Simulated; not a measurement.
# Na2As4In2F4, PBE: a self-consistent calculation at fixed positions

Program: an electronic-structure code (development build), plane waves with its own PAW datasets. The cell is a known structure type with other elements put in, at an estimated volume. It was generated, and needn't be a real material.

## Input

Lengths are in Å, energies in eV and positions fractional. Keys for the starting density, mixing and convergence are left out.

```yaml
crystal:
  lattice:
    - [0.0, 0.0, 5.95418]
    - [5.943646, 0.0, 0.0]
    - [2.971823, 6.710072, -2.97709]
  atoms:
    - { symbol: Na, position: [0.25, 0.0, 0.0] }
    - { symbol: Na, position: [0.75, 0.0, 0.0] }
    - { symbol: As, position: [0.60102, 0.61508, 0.20204] }
    - { symbol: As, position: [0.39898, 0.38492, 0.79796] }
    - { symbol: As, position: [0.89898, 0.81712, 0.79796] }
    - { symbol: As, position: [0.10102, 0.18288, 0.20204] }
    - { symbol: In, position: [0.75, 0.5, 0.0] }
    - { symbol: In, position: [0.25, 0.5, 0.0] }
    - { symbol: F, position: [0.8239, 0.41513, 0.6478] }
    - { symbol: F, position: [0.1761, 0.58487, 0.3522] }
    - { symbol: F, position: [0.6761, 0.06293, 0.3522] }
    - { symbol: F, position: [0.3239, 0.93707, 0.6478] }
kpoints:
  mp_grid: { grid: [4, 4, 3], shift: [0.0, 0.5, 0.0] }
magnetization:
  spin_polarized: false
scf:
  occupations: { method: methfessel_paxton, width: 0.1076 }
  lower_state_search: "off"
hamiltonian:
  pseudopotentials: { kind: paw }
  xc: pbe
basis:
  ecutwfc: 420
```

## Result

- Free energy: -36813.4804 eV per cell, -3067.7900 eV per atom (its zero depends on the PAW datasets)
- Energy extrapolated to zero smearing: -36813.4810 eV per cell
- Valence electrons: 132
- k-points at the start of the run: 24
- Spin: not polarised

Electrons near each atom are the smooth valence density's integral over a sphere (radii in Å: Na 1.40, As 1.40, In 1.40, F 0.96). The spheres may overlap, only waves up to 11 Å⁻¹ are summed, and the values aren't ionic charges.

| Atom | Electrons |
|---|---|
| Na 1 | 8.60 |
| Na 2 | 8.60 |
| As 3 | 13.99 |
| As 4 | 13.99 |
| As 5 | 13.99 |
| As 6 | 13.99 |
| In 7 | 12.10 |
| In 8 | 12.10 |
| F 9 | 6.54 |
| F 10 | 6.54 |
| F 11 | 6.54 |
| F 12 | 6.54 |

Long-wave Fourier components of the smooth valence density, as its integral over the cell times exp(-iG·r), in electrons:

| h k l | d, Å | Re | Im |
|---|---|---|---|
| 0 0 1 | 6.710 | 38.8 | 0.00 |
| 0 1 0 | 5.434 | -13.5 | 0.00 |
| 0 1 1 | 5.434 | -13.5 | 0.00 |
| 0 1 2 | 3.574 | -1.90 | 0.00 |
| 0 1 -1 | 3.574 | -1.90 | 0.00 |
| 1 1 1 | 3.564 | -22.0 | 0.00 |
| 1 1 -1 | 3.564 | 22.0 | 0.00 |
| 1 -1 0 | 3.564 | 22.0 | 0.00 |
| 1 -1 -2 | 3.564 | -22.0 | 0.00 |
| 0 0 2 | 3.355 | -11.0 | 0.00 |
| 2 0 -1 | 2.977 | 33.2 | 0.00 |
| 0 2 1 | 2.972 | -29.6 | 0.00 |
| 2 0 0 | 2.721 | -27.6 | 0.00 |
| 2 0 -2 | 2.721 | -27.6 | 0.00 |

This state isn't known to be the ground state.
